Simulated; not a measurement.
# Mg6Ce2, r2SCAN +U: a self-consistent calculation at fixed positions

Program: an electronic-structure code (development build), plane waves with its own PAW datasets. The cell matches entry 1524389 of the Crystallography Open Database, at 1.049 times its volume per atom.

## Input

Lengths are in Å, energies in eV and positions fractional. Keys for the starting density, mixing and convergence are left out.

```yaml
crystal:
  lattice:
    - [3.78197545, 3.78197545, 7.56395089]
    - [7.56395089, 3.78197545, 3.78197545]
    - [3.78197545, 7.56395089, 3.78197545]
  atoms:
    - { symbol: Mg, position: [0.125, 0.125, 0.125], spin: 0.0 }
    - { symbol: Mg, position: [0.625, 0.625, 0.625], spin: 0.0 }
    - { symbol: Mg, position: [0.375, 0.375, 0.375], spin: 0.0 }
    - { symbol: Mg, position: [0.875, 0.875, 0.875], spin: 0.0 }
    - { symbol: Mg, position: [0.25, 0.25, 0.25], spin: 0.0 }
    - { symbol: Mg, position: [0.75, 0.75, 0.75], spin: 0.0 }
    - { symbol: Ce, position: [0.0, 0.0, 0.0], spin: 1.0 }
    - { symbol: Ce, position: [0.5, 0.5, 0.5], spin: -1.0 }
kpoints:
  mp_grid: { grid: [4, 4, 4], shift: [0.5, 0.5, 0.5] }
magnetization:
  spin_polarized: true
scf:
  occupations: { method: fermi_dirac, width: 0.0252 }
hamiltonian:
  pseudopotentials: { kind: paw }
  xc: r2scan
  hubbard:
    projectors: all-electron-ortho-atomic
    sites: [{ species: Ce, l: f, u_eff: 2.23 }]
basis:
  ecutwfc: 500
```

## Result

- Free energy: -24738.2993 eV per cell, -3092.2874 eV per atom (its zero depends on the PAW datasets)
- Energy extrapolated to zero smearing: -24738.2961 eV per cell
- Valence electrons: 84
- k-points at the start of the run: 10
- Spin: collinear
- Total spin moment of the cell: about 0.0 μB

Electrons near each atom are the smooth valence density's integral over a sphere (radii in Å: Mg 1.40, Ce 1.40). The spheres may overlap, only waves up to 11 Å⁻¹ are summed, and the values aren't ionic charges. The spin moments are the program's own, from other spheres that don't overlap.

| Atom | Electrons | Spin moment, μB |
|---|---|---|
| Mg 1 | 8.88 | 0.00 |
| Mg 2 | 8.88 | 0.00 |
| Mg 3 | 8.88 | 0.00 |
| Mg 4 | 8.88 | 0.00 |
| Mg 5 | 8.78 | 0.00 |
| Mg 6 | 8.78 | 0.00 |
| Ce 7 | 9.31 | 1.11 |
| Ce 8 | 9.31 | -1.11 |

Long-wave Fourier components of the smooth valence density, as its integral over the cell times exp(-iG·r), in electrons:

| h k l | d, Å | Re | Im |
|---|---|---|---|
| 2 2 2 | 4.367 | -1.90 | 0.00 |
| 0 1 1 | 4.367 | -1.91 | 0.00 |
| 1 0 1 | 4.367 | -1.91 | 0.00 |
| 1 1 0 | 4.367 | -1.91 | 0.00 |
| 1 1 2 | 3.782 | -3.12 | 0.00 |
| 1 2 1 | 3.782 | -3.12 | 0.00 |
| 2 1 1 | 3.782 | -3.12 | 0.00 |
| 2 3 3 | 2.674 | 47.4 | 0.00 |
| 3 2 3 | 2.674 | 47.4 | 0.00 |
| 3 3 2 | 2.674 | 47.4 | 0.00 |
| 0 1 -1 | 2.674 | 47.3 | 0.00 |
| 1 0 -1 | 2.674 | 47.3 | 0.00 |
| 1 -1 0 | 2.674 | 47.3 | 0.00 |
| 3 3 4 | 2.281 | -7.28 | 0.00 |

This state isn't known to be the ground state. An open f shell has many self-consistent states, and a run often ends in a higher one.
